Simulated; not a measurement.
# Pb4O4H2I2, a composed functional: a self-consistent calculation at fixed positions

Program: an electronic-structure code (development build), plane waves with its own PAW datasets. The cell is strained, with displaced atoms. It was generated, and needn't be a real material.

## Input

Lengths are in Å, energies in eV and positions fractional. Keys for the starting density, mixing and convergence are left out.

```yaml
crystal:
  lattice:
    - [0.045493, 4.057265, 0.068274]
    - [6.843008, -1.952519, -0.070139]
    - [3.430463, -0.111934, -8.922105]
  atoms:
    - { symbol: Pb, position: [0.672543, 0.295651, 0.46388] }
    - { symbol: Pb, position: [0.362287, 0.706643, 0.5398] }
    - { symbol: Pb, position: [0.653133, 0.330392, 0.852281] }
    - { symbol: Pb, position: [0.322062, 0.682761, 0.141445] }
    - { symbol: O, position: [0.7683, 0.488012, 0.614406] }
    - { symbol: O, position: [0.267168, 0.510812, 0.385981] }
    - { symbol: O, position: [0.724015, 0.477404, 0.179434] }
    - { symbol: O, position: [0.281979, 0.526748, 0.819972] }
    - { symbol: H, position: [0.685229, 0.370093, 0.119576] }
    - { symbol: H, position: [0.330276, 0.632473, 0.875936] }
    - { symbol: I, position: [0.456951, 0.982994, 0.758699] }
    - { symbol: I, position: [0.512101, 0.012784, 0.230933] }
kpoints:
  mp_grid: { grid: [5, 3, 2], shift: [0.5, 0.5, 0.0] }
magnetization:
  spin_polarized: false
scf:
  occupations: { method: gaussian, width: 0.0146 }
  lower_state_search: "off"
hamiltonian:
  pseudopotentials: { kind: paw }
  xc:
    exchange: { pbe: { weight: 1.0, kappa: 0.486, mu: 0.1304 } }
    correlation: pbe
basis:
  ecutwfc: 420
```

## Result

- Free energy: -64091.4394 eV per cell, -5340.9533 eV per atom (its zero depends on the PAW datasets)
- Energy extrapolated to zero smearing: -64091.4394 eV per cell
- Valence electrons: 116
- k-points at the start of the run: 16
- Spin: not polarised

Electrons near each atom are the smooth valence density's integral over a sphere (radii in Å: Pb 1.40, O 0.95, H 0.66, I 1.40). The spheres may overlap, only waves up to 11 Å⁻¹ are summed, and the values aren't ionic charges.

| Atom | Electrons |
|---|---|
| Pb 1 | 11.97 |
| Pb 2 | 11.95 |
| Pb 3 | 12.09 |
| Pb 4 | 12.07 |
| O 5 | 5.61 |
| O 6 | 5.59 |
| O 7 | 5.68 |
| O 8 | 5.74 |
| H 9 | 0.81 |
| H 10 | 0.88 |
| I 11 | 15.22 |
| I 12 | 15.24 |

Long-wave Fourier components of the smooth valence density, as its integral over the cell times exp(-iG·r), in electrons:

| h k l | d, Å | Re | Im |
|---|---|---|---|
| 0 0 1 | 8.900 | -8.86 | 0.70 |
| 0 1 1 | 6.417 | 11.9 | -0.12 |
| 0 1 0 | 6.393 | -11.1 | 0.98 |
| 0 1 2 | 4.501 | -0.23 | -2.30 |
| 0 1 -1 | 4.477 | -0.48 | 1.22 |
| 0 0 2 | 4.450 | -17.9 | -2.31 |
| 1 0 0 | 3.902 | -46.4 | -1.87 |
| 1 -1 0 | 3.829 | -47.0 | -1.88 |
| 1 -1 -1 | 3.712 | -3.74 | -2.69 |
| 1 0 1 | 3.682 | -0.57 | -2.46 |
| 1 0 -1 | 3.475 | 2.30 | -1.07 |
| 0 2 1 | 3.432 | -3.80 | 0.30 |
| 1 -1 1 | 3.350 | 9.66 | -0.89 |
| 0 2 2 | 3.208 | -47.2 | -0.88 |

This state isn't known to be the ground state.
